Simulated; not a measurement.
# I2P2Y4, r2SCAN: a self-consistent calculation at fixed positions

Program: an electronic-structure code (development build), plane waves with its own PAW datasets. The cell is a known structure type with other elements put in, at an estimated volume. It was generated, and needn't be a real material.

## Input

Lengths are in Å, energies in eV and positions fractional. Keys for the starting density, mixing and convergence are left out.

```yaml
crystal:
  lattice:
    - [1.986427, 3.440589, 0.0]
    - [-1.986427, 3.440589, 0.0]
    - [0.0, 0.0, 22.729586]
  atoms:
    - { symbol: I, position: [0.3333, 0.3334, 0.75] }
    - { symbol: I, position: [0.6666, 0.6667, 0.25] }
    - { symbol: P, position: [0.0, 0.0, 0.0] }
    - { symbol: P, position: [0.0, 0.0, 0.5] }
    - { symbol: "Y", position: [0.3333, 0.3334, 0.0826] }
    - { symbol: "Y", position: [0.6666, 0.6667, 0.5826] }
    - { symbol: "Y", position: [0.3333, 0.3334, 0.4174] }
    - { symbol: "Y", position: [0.6667, 0.6667, 0.9174] }
kpoints:
  mp_grid: { grid: [5, 5, 1], shift: [0.0, 0.0, 0.0] }
magnetization:
  spin_polarized: false
scf:
  occupations: { method: fermi_dirac, width: 0.0458 }
  lower_state_search: "off"
hamiltonian:
  pseudopotentials: { kind: paw }
  xc: r2scan
basis:
  ecutwfc: 500
```

## Result

- Free energy: -32018.3173 eV per cell, -4002.2897 eV per atom (its zero depends on the PAW datasets)
- Energy extrapolated to zero smearing: -32018.2867 eV per cell
- Valence electrons: 88
- k-points at the start of the run: 13
- Spin: not polarised

Electrons near each atom are the smooth valence density's integral over a sphere (radii in Å: I 1.40, P 1.39, Y 1.40). The spheres may overlap, only waves up to 11 Å⁻¹ are summed, and the values aren't ionic charges.

| Atom | Electrons |
|---|---|
| I 1 | 15.00 |
| I 2 | 15.00 |
| P 3 | 4.45 |
| P 4 | 4.45 |
| Y 5 | 8.67 |
| Y 6 | 8.67 |
| Y 7 | 8.67 |
| Y 8 | 8.67 |

Long-wave Fourier components of the smooth valence density, as its integral over the cell times exp(-iG·r), in electrons:

| h k l | d, Å | Re | Im |
|---|---|---|---|
| 0 0 2 | 11.365 | -2.52 | 0.00 |
| 0 0 4 | 5.682 | 21.3 | 0.00 |
| 0 0 6 | 3.788 | -45.1 | 0.00 |
| 0 1 0 | 3.441 | -18.3 | 0.01 |
| 1 0 0 | 3.441 | -18.3 | -0.01 |
| 1 1 0 | 3.441 | -18.3 | 0.00 |
| 0 1 1 | 3.402 | 9.44 | 0.00 |
| 0 1 -1 | 3.402 | -9.44 | 0.00 |
| 1 0 1 | 3.402 | 9.44 | 0.01 |
| 1 0 -1 | 3.402 | -9.44 | 0.00 |
| 1 1 1 | 3.402 | -9.45 | 0.00 |
| 1 1 -1 | 3.402 | 9.44 | 0.00 |
| 0 1 2 | 3.293 | 9.42 | 0.00 |
| 0 1 -2 | 3.293 | 9.42 | 0.00 |

This state isn't known to be the ground state.
